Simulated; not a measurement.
# Li3ErBi2, r2SCAN: a self-consistent calculation at fixed positions

Program: an electronic-structure code (development build), plane waves with its own PAW datasets. The cell is a known structure type with other elements put in, then strained and with its atoms displaced. It was generated, and needn't be a real material.

## Input

Lengths are in Å, energies in eV and positions fractional. Keys for the starting density, mixing and convergence are left out.

```yaml
crystal:
  lattice:
    - [2.207036, 3.874027, -0.009414]
    - [-2.247218, 3.897226, -0.029891]
    - [0.032725, -0.036266, 7.196888]
  atoms:
    - { symbol: Li, position: [0.312534, 0.363273, 0.637136] }
    - { symbol: Li, position: [0.650009, 0.672533, 0.368548] }
    - { symbol: Li, position: [0.999292, 0.98699, 0.471427] }
    - { symbol: Er, position: [0.994671, 0.950946, 0.961523], spin: 3.0 }
    - { symbol: Bi, position: [0.342529, 0.294675, 0.248919] }
    - { symbol: Bi, position: [0.689194, 0.666632, 0.778064] }
kpoints:
  mp_grid: { grid: [5, 5, 3], shift: [0.5, 0.0, 0.5] }
magnetization:
  spin_polarized: true
scf:
  occupations: { method: fermi_dirac }
hamiltonian:
  pseudopotentials: { kind: paw }
  xc: r2scan
basis:
  ecutwfc: 500
```

## Result

- Free energy: -37540.7557 eV per cell, -6256.7926 eV per atom (its zero depends on the PAW datasets)
- Energy extrapolated to zero smearing: -37540.7264 eV per cell
- Valence electrons: 61
- k-points at the start of the run: 38
- Spin: collinear
- Total spin moment of the cell: about 2.9 μB

Electrons near each atom are the smooth valence density's integral over a sphere (radii in Å: Li 1.40, Er 1.40, Bi 1.40). The spheres may overlap, only waves up to 11 Å⁻¹ are summed, and the values aren't ionic charges. The spin moments are the program's own, from other spheres that don't overlap.

| Atom | Electrons | Spin moment, μB |
|---|---|---|
| Li 1 | 2.88 | 0.00 |
| Li 2 | 2.87 | 0.00 |
| Li 3 | 2.60 | 0.00 |
| Er 4 | 19.92 | 2.84 |
| Bi 5 | 13.09 | 0.00 |
| Bi 6 | 13.24 | 0.00 |

Long-wave Fourier components of the smooth valence density, as its integral over the cell times exp(-iG·r), in electrons:

| h k l | d, Å | Re | Im |
|---|---|---|---|
| 0 0 1 | 7.196 | 15.7 | 4.13 |
| 1 1 0 | 3.885 | 2.98 | 5.49 |
| 0 1 0 | 3.881 | 7.64 | 4.52 |
| 1 0 0 | 3.847 | 7.28 | 1.25 |
| 0 0 2 | 3.598 | -2.93 | 11.3 |
| 0 1 -1 | 3.435 | 28.4 | 4.67 |
| 1 1 -1 | 3.433 | 2.39 | 0.23 |
| 1 1 1 | 3.405 | 22.4 | 7.22 |
| 0 1 1 | 3.398 | -1.96 | 6.47 |
| 1 0 1 | 3.397 | 0.45 | 7.32 |
| 1 0 -1 | 3.389 | 27.1 | -3.24 |
| 0 1 -2 | 2.656 | 25.0 | -0.97 |
| 1 1 -2 | 2.653 | 18.2 | -1.17 |
| 1 0 2 | 2.632 | 14.0 | 5.82 |

This state isn't known to be the ground state. An open f shell has many self-consistent states, and a run often ends in a higher one.
